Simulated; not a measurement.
# S2CrRu, a composed functional: a self-consistent calculation at fixed positions

Program: an electronic-structure code (development build), plane waves with its own PAW datasets. The cell is a known structure type with other elements put in, at an estimated volume. It was generated, and needn't be a real material.

## Input

Lengths are in Å, energies in eV and positions fractional. Keys for the starting density, mixing and convergence are left out.

```yaml
crystal:
  lattice:
    - [1.770977, 3.067422, 0.0]
    - [-1.770977, 3.067422, 0.0]
    - [-1.770977, 1.022471, 6.379981]
  atoms:
    - { symbol: S, position: [0.26, 0.48, 0.78] }
    - { symbol: Cr, position: [0.86, 0.28, 0.58] }
    - { symbol: S, position: [0.13, 0.74, 0.39] }
    - { symbol: Ru, position: [0.0, 0.0, 0.0] }
kpoints:
  mp_grid: { grid: [4, 4, 2], shift: [0, 0, 0] }
magnetization:
  spin_polarized: false
scf:
  occupations: { method: fermi_dirac }
hamiltonian:
  pseudopotentials: { kind: paw }
  xc:
    exchange: pbe
    correlation: pbe
    exx: [{ coeff: 0.245, omega: 1.12 }, { coeff: 0.033 }]
basis:
  ecutwfc: 420
```

## Result

The hybrid ran on the mesh above. Its free energy and density were then corrected to a 6×6×3 mesh, by adding the change that a PBE run showed between the two meshes.

- Free energy: -11061.6104 eV per cell, -2765.4026 eV per atom (its zero depends on the PAW datasets)
- Valence electrons: 42
- k-points at the start of the run: 14
- Spin: not polarised

Electrons near each atom are the smooth valence density's integral over a sphere (radii in Å: S 1.32, Cr 1.40, Ru 1.40). The spheres may overlap, only waves up to 11 Å⁻¹ are summed, and the values aren't ionic charges.

| Atom | Electrons |
|---|---|
| S 1 | 5.60 |
| Cr 2 | 13.64 |
| S 3 | 5.48 |
| Ru 4 | 14.95 |

Long-wave Fourier components of the smooth valence density, as its integral over the cell times exp(-iG·r), in electrons:

| h k l | d, Å | Re | Im |
|---|---|---|---|
| 0 0 1 | 6.380 | 0.20 | 7.72 |
| 0 0 2 | 3.190 | 13.3 | -4.30 |
| 0 1 1 | 3.029 | 17.4 | 2.79 |
| 1 1 0 | 3.029 | 17.4 | -2.79 |
| 1 0 0 | 3.029 | 17.4 | 2.79 |
| 1 1 1 | 2.921 | 5.10 | 6.91 |
| 0 1 0 | 2.921 | 5.10 | -6.91 |
| 1 0 -1 | 2.921 | 5.10 | -6.91 |
| 0 1 2 | 2.582 | 0.39 | -3.23 |
| 1 0 1 | 2.582 | 0.39 | -3.23 |
| 1 1 -1 | 2.582 | 0.39 | 3.23 |
| 0 1 -1 | 2.394 | 3.78 | 7.62 |
| 1 0 -2 | 2.394 | 3.78 | 7.62 |
| 1 1 2 | 2.394 | 3.78 | -7.62 |

This state isn't known to be the ground state.
